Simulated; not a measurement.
# S2Na2Cs2Mg2Sb2Eu, RPBE +U: a self-consistent calculation at fixed positions

Program: an electronic-structure code (development build), plane waves with its own PAW datasets. The cell is a stack of two films. It was generated, and needn't be a real material.

## Input

Lengths are in Å, energies in eV and positions fractional. Keys for the starting density, mixing and convergence are left out.

```yaml
crystal:
  lattice:
    - [7.847136, 0.011788, 0.001098]
    - [-0.0072, -4.604519, 0.045665]
    - [0.001375, -0.093628, 9.452468]
  atoms:
    - { symbol: S, position: [0.087291, 0.01014, 0.380794] }
    - { symbol: S, position: [0.665442, 0.50774, 0.117874] }
    - { symbol: Na, position: [0.885347, 0.003347, 0.141291] }
    - { symbol: Na, position: [0.870611, 0.51852, 0.37433] }
    - { symbol: Cs, position: [0.512304, 0.003057, 0.38664] }
    - { symbol: Cs, position: [0.226505, 0.500945, 0.120118] }
    - { symbol: Mg, position: [0.274879, 0.99179, 0.630623] }
    - { symbol: Mg, position: [0.022522, 0.484734, 0.766843] }
    - { symbol: Sb, position: [0.392275, 0.490299, 0.765572] }
    - { symbol: Sb, position: [0.899189, 0.012143, 0.634586] }
    - { symbol: Eu, position: [0.639572, 0.003002, 0.919123] }
kpoints:
  mp_grid: { grid: [3, 4, 2], shift: [0.0, 0.5, 0.0] }
magnetization:
  spin_polarized: false
scf:
  occupations: { method: fermi_dirac }
hamiltonian:
  pseudopotentials: { kind: paw }
  xc: rpbe
  hubbard:
    projectors: all-electron-ortho-atomic
    sites: [{ species: Eu, l: f, u: 3.19, j: 0.64 }]
basis:
  ecutwfc: 420
```

## Result

- Free energy: -41765.6808 eV per cell, -3796.8801 eV per atom (its zero depends on the PAW datasets)
- Energy extrapolated to zero smearing: -41765.5940 eV per cell
- Valence electrons: 115
- k-points at the start of the run: 12
- Spin: not polarised

Electrons near each atom are the smooth valence density's integral over a sphere (radii in Å: S 1.32, Na 1.40, Cs 1.40, Mg 1.40, Sb 1.40, Eu 1.40). The spheres may overlap, only waves up to 11 Å⁻¹ are summed, and the values aren't ionic charges.

| Atom | Electrons |
|---|---|
| S 1 | 5.31 |
| S 2 | 5.31 |
| Na 3 | 8.33 |
| Na 4 | 8.26 |
| Cs 5 | 6.73 |
| Cs 6 | 6.73 |
| Mg 7 | 8.91 |
| Mg 8 | 8.89 |
| Sb 9 | 13.23 |
| Sb 10 | 13.18 |
| Eu 11 | 14.72 |

Eigenvalues of the Hubbard occupation matrices (for one spin):

- Eu 11 4f: 0.00 0.00 0.00 0.37 1.00 1.00 1.00

Long-wave Fourier components of the smooth valence density, as its integral over the cell times exp(-iG·r), in electrons:

| h k l | d, Å | Re | Im |
|---|---|---|---|
| 0 0 1 | 9.451 | -0.53 | 18.0 |
| 1 0 0 | 7.847 | 6.16 | 7.50 |
| 1 0 1 | 6.038 | -3.63 | 3.57 |
| 1 0 -1 | 6.036 | -23.5 | 14.1 |
| 0 0 2 | 4.726 | -15.1 | -4.96 |
| 0 1 0 | 4.604 | 12.7 | -1.66 |
| 0 1 1 | 4.172 | -5.25 | 0.33 |
| 0 1 -1 | 4.107 | -9.70 | -1.01 |
| 1 0 2 | 4.049 | -13.6 | -2.76 |
| 1 0 -2 | 4.048 | 1.48 | 25.7 |
| 1 -1 0 | 3.976 | 1.54 | 15.4 |
| 1 1 0 | 3.966 | 1.07 | 14.2 |
| 2 0 0 | 3.924 | 4.00 | 15.1 |
| 1 -1 -1 | 3.688 | 9.84 | 17.0 |

This state isn't known to be the ground state.
